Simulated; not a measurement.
# Sn4F12, r2SCAN: a self-consistent calculation at fixed positions

Program: an electronic-structure code (development build), plane waves with its own PAW datasets. The cell is a known structure type with other elements put in, then strained and with its atoms displaced. It was generated, and needn't be a real material.

## Input

Lengths are in Å, energies in eV and positions fractional. Keys for the starting density, mixing and convergence are left out.

```yaml
crystal:
  lattice:
    - [4.512242, 3.339182, 0.025344]
    - [4.495282, -3.315796, -0.033002]
    - [-0.844534, -3.39521, -7.16066]
  atoms:
    - { symbol: Sn, position: [0.699375, 0.030152, 0.677682] }
    - { symbol: Sn, position: [0.302223, 0.97311, 0.328501] }
    - { symbol: Sn, position: [0.007124, 0.499664, 0.500861] }
    - { symbol: Sn, position: [0.496148, 0.504628, 0.992933] }
    - { symbol: F, position: [0.778745, 0.278783, 0.504372] }
    - { symbol: F, position: [0.228527, 0.718787, 0.501036] }
    - { symbol: F, position: [0.153748, 0.395322, 0.757622] }
    - { symbol: F, position: [0.840397, 0.598343, 0.238448] }
    - { symbol: F, position: [0.093839, 0.872325, 0.80221] }
    - { symbol: F, position: [0.325101, 0.708187, 0.204589] }
    - { symbol: F, position: [0.906553, 0.120548, 0.201566] }
    - { symbol: F, position: [0.671329, 0.298807, 0.79817] }
    - { symbol: F, position: [0.65133, 0.802392, 0.849404] }
    - { symbol: F, position: [0.359764, 0.204534, 0.15419] }
    - { symbol: F, position: [0.689423, 0.803018, 0.497217] }
    - { symbol: F, position: [0.300176, 0.193364, 0.503922] }
kpoints:
  mp_grid: { grid: [4, 4, 3], shift: [0.0, 0.5, 0.5] }
magnetization:
  spin_polarized: false
scf:
  occupations: { method: cold, width: 0.0992 }
  lower_state_search: "off"
hamiltonian:
  pseudopotentials: { kind: paw }
  xc: r2scan
total_charge: 2
basis:
  ecutwfc: 500
```

## Result

- Free energy: -33887.8544 eV per cell, -2117.9909 eV per atom (its zero depends on the PAW datasets)
- Energy extrapolated to zero smearing: -33887.8544 eV per cell
- Valence electrons: 138
- k-points at the start of the run: 24
- Spin: not polarised

Electrons near each atom are the smooth valence density's integral over a sphere (radii in Å: Sn 1.40, F 0.96). The spheres may overlap, only waves up to 11 Å⁻¹ are summed, and the values aren't ionic charges.

| Atom | Electrons |
|---|---|
| Sn 1 | 12.98 |
| Sn 2 | 12.98 |
| Sn 3 | 13.00 |
| Sn 4 | 11.76 |
| F 5 | 6.77 |
| F 6 | 6.79 |
| F 7 | 6.77 |
| F 8 | 6.74 |
| F 9 | 6.75 |
| F 10 | 6.75 |
| F 11 | 6.74 |
| F 12 | 6.75 |
| F 13 | 6.77 |
| F 14 | 6.74 |
| F 15 | 6.85 |
| F 16 | 6.87 |

Long-wave Fourier components of the smooth valence density, as its integral over the cell times exp(-iG·r), in electrons:

| h k l | d, Å | Re | Im |
|---|---|---|---|
| 0 0 1 | 7.131 | -20.7 | 0.88 |
| 1 0 -1 | 5.150 | 1.17 | 1.08 |
| 0 1 0 | 5.086 | 0.55 | 0.10 |
| 0 1 1 | 4.907 | -3.43 | 0.01 |
| 1 0 0 | 4.875 | -5.07 | -0.56 |
| 1 1 0 | 4.474 | -2.11 | 0.03 |
| 1 1 -1 | 4.004 | 43.1 | 0.55 |
| 1 0 -2 | 3.710 | -10.6 | -0.24 |
| 0 1 -1 | 3.648 | -10.8 | 0.99 |
| 1 1 1 | 3.607 | -1.20 | 1.24 |
| 0 0 2 | 3.566 | -4.43 | 0.81 |
| 0 1 2 | 3.456 | -33.5 | 0.87 |
| 1 0 1 | 3.414 | -31.4 | 1.01 |
| 1 -1 -1 | 3.327 | 40.0 | -0.73 |

This state isn't known to be the ground state.
